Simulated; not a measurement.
# Ni2Si2Ca2Bi4, PBE: a self-consistent calculation at fixed positions

Program: an electronic-structure code (development build), plane waves with its own PAW datasets. The cell is a stack of two films. It was generated, and needn't be a real material.

## Input

Lengths are in Å, energies in eV and positions fractional. Keys for the starting density, mixing and convergence are left out.

```yaml
crystal:
  lattice:
    - [5.27424, 0.002615, 0.009485]
    - [1.956051, -4.154936, -0.011559]
    - [0.02238, 0.046743, 12.975339]
  atoms:
    - { symbol: Ni, position: [0.968851, 0.593786, 0.210364] }
    - { symbol: Ni, position: [0.83246, 0.185187, 0.068086] }
    - { symbol: Si, position: [0.774448, 0.177815, 0.248931] }
    - { symbol: Si, position: [0.029298, 0.567143, 0.040816] }
    - { symbol: Ca, position: [0.395105, 0.903988, 0.134603] }
    - { symbol: Bi, position: [0.741508, 0.662479, 0.392136] }
    - { symbol: Bi, position: [0.064679, 0.030991, 0.889612] }
    - { symbol: Bi, position: [0.723971, 0.671629, 0.797441] }
    - { symbol: Bi, position: [0.077968, 0.012008, 0.478444] }
    - { symbol: Ca, position: [0.402328, 0.33029, 0.640587] }
kpoints:
  mp_grid: { grid: [4, 4, 2], shift: [0.5, 0.5, 0.0] }
magnetization:
  spin_polarized: false
scf:
  occupations: { method: fermi_dirac }
  lower_state_search: "off"
hamiltonian:
  pseudopotentials: { kind: paw }
  xc: pbe
basis:
  ecutwfc: 420
```

## Result

- Free energy: -66171.1707 eV per cell, -6617.1171 eV per atom (its zero depends on the PAW datasets)
- Energy extrapolated to zero smearing: -66171.0911 eV per cell
- Valence electrons: 124
- k-points at the start of the run: 16
- Spin: not polarised

Electrons near each atom are the smooth valence density's integral over a sphere (radii in Å: Ni 1.38, Si 1.40, Ca 1.40, Bi 1.40). The spheres may overlap, only waves up to 11 Å⁻¹ are summed, and the values aren't ionic charges.

| Atom | Electrons |
|---|---|
| Ni 1 | 17.70 |
| Ni 2 | 17.65 |
| Si 3 | 3.19 |
| Si 4 | 3.31 |
| Ca 5 | 8.44 |
| Bi 6 | 12.87 |
| Bi 7 | 12.85 |
| Bi 8 | 12.87 |
| Bi 9 | 12.88 |
| Ca 10 | 8.29 |

Long-wave Fourier components of the smooth valence density, as its integral over the cell times exp(-iG·r), in electrons:

| h k l | d, Å | Re | Im |
|---|---|---|---|
| 0 0 1 | 12.975 | 14.2 | -17.0 |
| 0 0 2 | 6.487 | 0.00 | -3.31 |
| 1 0 0 | 4.773 | 32.3 | 22.7 |
| 1 0 1 | 4.489 | 20.1 | -6.60 |
| 1 0 -1 | 4.470 | 1.86 | 24.6 |
| 0 0 3 | 4.325 | -23.0 | -14.8 |
| 0 1 0 | 4.156 | 4.96 | 6.60 |
| 1 1 0 | 4.121 | -0.96 | -17.5 |
| 0 1 -1 | 3.966 | 0.44 | -14.8 |
| 0 1 1 | 3.950 | 12.9 | -2.06 |
| 1 1 -1 | 3.929 | 8.80 | -12.4 |
| 1 1 1 | 3.925 | 11.0 | 4.69 |
| 1 0 2 | 3.856 | -0.42 | 0.55 |
| 1 0 -2 | 3.833 | 12.7 | -12.7 |

This state isn't known to be the ground state.
